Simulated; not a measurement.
# Sc10Pb6, a composed functional: a self-consistent calculation at fixed positions

Program: an electronic-structure code (development build), plane waves with its own PAW datasets. The cell is a slab in vacuum. It was generated, and needn't be a real material.

## Input

Lengths are in Å, energies in eV and positions fractional. Keys for the starting density, mixing and convergence are left out.

```yaml
crystal:
  lattice:
    - [6.312731, 0.0, 0.0]
    - [-0.067199, 8.662056, 0.0]
    - [0.0, 0.0, 22.88664088]
  atoms:
    - { symbol: Sc, position: [0.024196, 0.589752, 0.48893895] }
    - { symbol: Sc, position: [0.514397, 0.053807, 0.5826844] }
    - { symbol: Sc, position: [0.034466, 0.100889, 0.59707735] }
    - { symbol: Sc, position: [0.484437, 0.582066, 0.48915286] }
    - { symbol: Pb, position: [0.355212, 0.402503, 0.58637861] }
    - { symbol: Pb, position: [0.729774, 0.76998, 0.56628478] }
    - { symbol: Pb, position: [0.282509, 0.462587, 0.3713957] }
    - { symbol: Pb, position: [0.710004, 0.244811, 0.50702333] }
    - { symbol: Pb, position: [0.27267, 0.889988, 0.50542218] }
    - { symbol: Pb, position: [0.750908, 0.680822, 0.3729432] }
    - { symbol: Sc, position: [0.248139, 0.198153, 0.45358818] }
    - { symbol: Sc, position: [0.782889, 0.958435, 0.45723432] }
    - { symbol: Sc, position: [0.238305, 0.807023, 0.37526829] }
    - { symbol: Sc, position: [0.71385, 0.481027, 0.62805665] }
    - { symbol: Sc, position: [0.269874, 0.72254, 0.6286043] }
    - { symbol: Sc, position: [0.735041, 0.289993, 0.38957763] }
kpoints:
  mp_grid: { grid: [3, 2, 1], shift: [0.0, 0.0, 0.0] }
magnetization:
  spin_polarized: false
scf:
  occupations: { method: cold, width: 0.1092 }
  lower_state_search: "off"
hamiltonian:
  pseudopotentials: { kind: paw }
  xc:
    exchange: { pbe: { weight: 1.0, kappa: 1.027, mu: 0.2606 } }
    correlation: pbe
efield:
  axis: 3
  dipole_correction: true
  amplitude: 0.042
basis:
  ecutwfc: 420
```

## Result

- Free energy: -93394.0373 eV per cell, -5837.1273 eV per atom (its zero depends on the PAW datasets)
- Energy extrapolated to zero smearing: -93394.0277 eV per cell
- Valence electrons: 194
- k-points at the start of the run: 4
- Spin: not polarised

Electrons near each atom are the smooth valence density's integral over a sphere (radii in Å: Sc 1.40, Pb 1.40). The spheres may overlap, only waves up to 11 Å⁻¹ are summed, and the values aren't ionic charges.

| Atom | Electrons |
|---|---|
| Sc 1 | 9.41 |
| Sc 2 | 9.64 |
| Sc 3 | 9.32 |
| Sc 4 | 9.56 |
| Pb 5 | 12.29 |
| Pb 6 | 12.28 |
| Pb 7 | 12.10 |
| Pb 8 | 12.33 |
| Pb 9 | 12.29 |
| Pb 10 | 12.06 |
| Sc 11 | 9.35 |
| Sc 12 | 9.44 |
| Sc 13 | 9.31 |
| Sc 14 | 9.50 |
| Sc 15 | 9.31 |
| Sc 16 | 9.37 |

Long-wave Fourier components of the smooth valence density, as its integral over the cell times exp(-iG·r), in electrons:

| h k l | d, Å | Re | Im |
|---|---|---|---|
| 0 0 1 | 22.887 | -163 | -0.96 |
| 0 0 2 | 11.443 | 89.5 | -2.10 |
| 0 1 0 | 8.662 | -13.9 | 11.9 |
| 0 1 1 | 8.101 | 9.98 | -1.50 |
| 0 1 -1 | 8.101 | 3.94 | -14.1 |
| 0 0 3 | 7.629 | -13.3 | 8.77 |
| 0 1 2 | 6.907 | 5.00 | -9.67 |
| 0 1 -2 | 6.907 | 11.6 | 7.93 |
| 1 0 0 | 6.312 | -17.7 | -1.49 |
| 1 0 1 | 6.085 | 15.0 | -5.00 |
| 1 0 -1 | 6.085 | 15.1 | 5.36 |
| 0 1 3 | 5.725 | -19.7 | 13.2 |
| 0 1 -3 | 5.725 | -20.2 | 0.38 |
| 0 0 4 | 5.722 | -29.6 | -14.0 |

This state isn't known to be the ground state.
